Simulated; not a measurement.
# AsGe, PBE: a self-consistent calculation at fixed positions

Program: an electronic-structure code (development build), plane waves with its own PAW datasets. The cell matches entry 1528444 of the Crystallography Open Database, at 1.016 times its volume per atom.

## Input

Lengths are in Å, energies in eV and positions fractional. Keys for the starting density, mixing and convergence are left out.

```yaml
crystal:
  lattice:
    - [0.0, 3.735251, 0.0]
    - [3.735251, 0.0, 0.0]
    - [1.867625, 1.867625, -2.931895]
  atoms:
    - { symbol: As, position: [0.414, 0.414, 0.172] }
    - { symbol: Ge, position: [0.0, 0.0, 0.0] }
kpoints:
  mp_grid: { grid: [6, 6, 6], shift: [0.0, 0.0, 0.5] }
magnetization:
  spin_polarized: false
scf:
  occupations: { method: fermi_dirac, width: 0.1321 }
  lower_state_search: "off"
hamiltonian:
  pseudopotentials: { kind: paw }
  xc: pbe
basis:
  ecutwfc: 420
```

## Result

- Free energy: -9150.9856 eV per cell, -4575.4928 eV per atom (its zero depends on the PAW datasets)
- Energy extrapolated to zero smearing: -9150.9644 eV per cell
- Valence electrons: 29
- k-points at the start of the run: 28
- Spin: not polarised

Electrons near each atom are the smooth valence density's integral over a sphere (radii in Å: As 1.40, Ge 1.40). The spheres may overlap, only waves up to 11 Å⁻¹ are summed, and the values aren't ionic charges.

| Atom | Electrons |
|---|---|
| As 1 | 14.08 |
| Ge 2 | 12.91 |

Long-wave Fourier components of the smooth valence density, as its integral over the cell times exp(-iG·r), in electrons:

| h k l | d, Å | Re | Im |
|---|---|---|---|
| 0 1 0 | 3.150 | 1.01 | -5.33 |
| 0 1 1 | 3.150 | 1.01 | 5.33 |
| 1 0 0 | 3.150 | 1.01 | -5.33 |
| 1 0 1 | 3.150 | 1.01 | 5.33 |
| 0 0 1 | 2.932 | 14.2 | -8.75 |
| 1 1 1 | 2.641 | 18.1 | 0.00 |
| 1 -1 0 | 2.641 | 18.1 | 0.00 |
| 1 1 2 | 1.962 | 10.4 | -6.16 |
| 1 -1 1 | 1.962 | 10.4 | -6.16 |
| 1 -1 -1 | 1.962 | 10.4 | 6.16 |
| 1 1 0 | 1.962 | 10.4 | 6.16 |
| 0 2 1 | 1.868 | 13.5 | 0.00 |
| 2 0 1 | 1.868 | 13.5 | 0.00 |
| 0 1 2 | 1.732 | 6.70 | 6.03 |

This state isn't known to be the ground state.
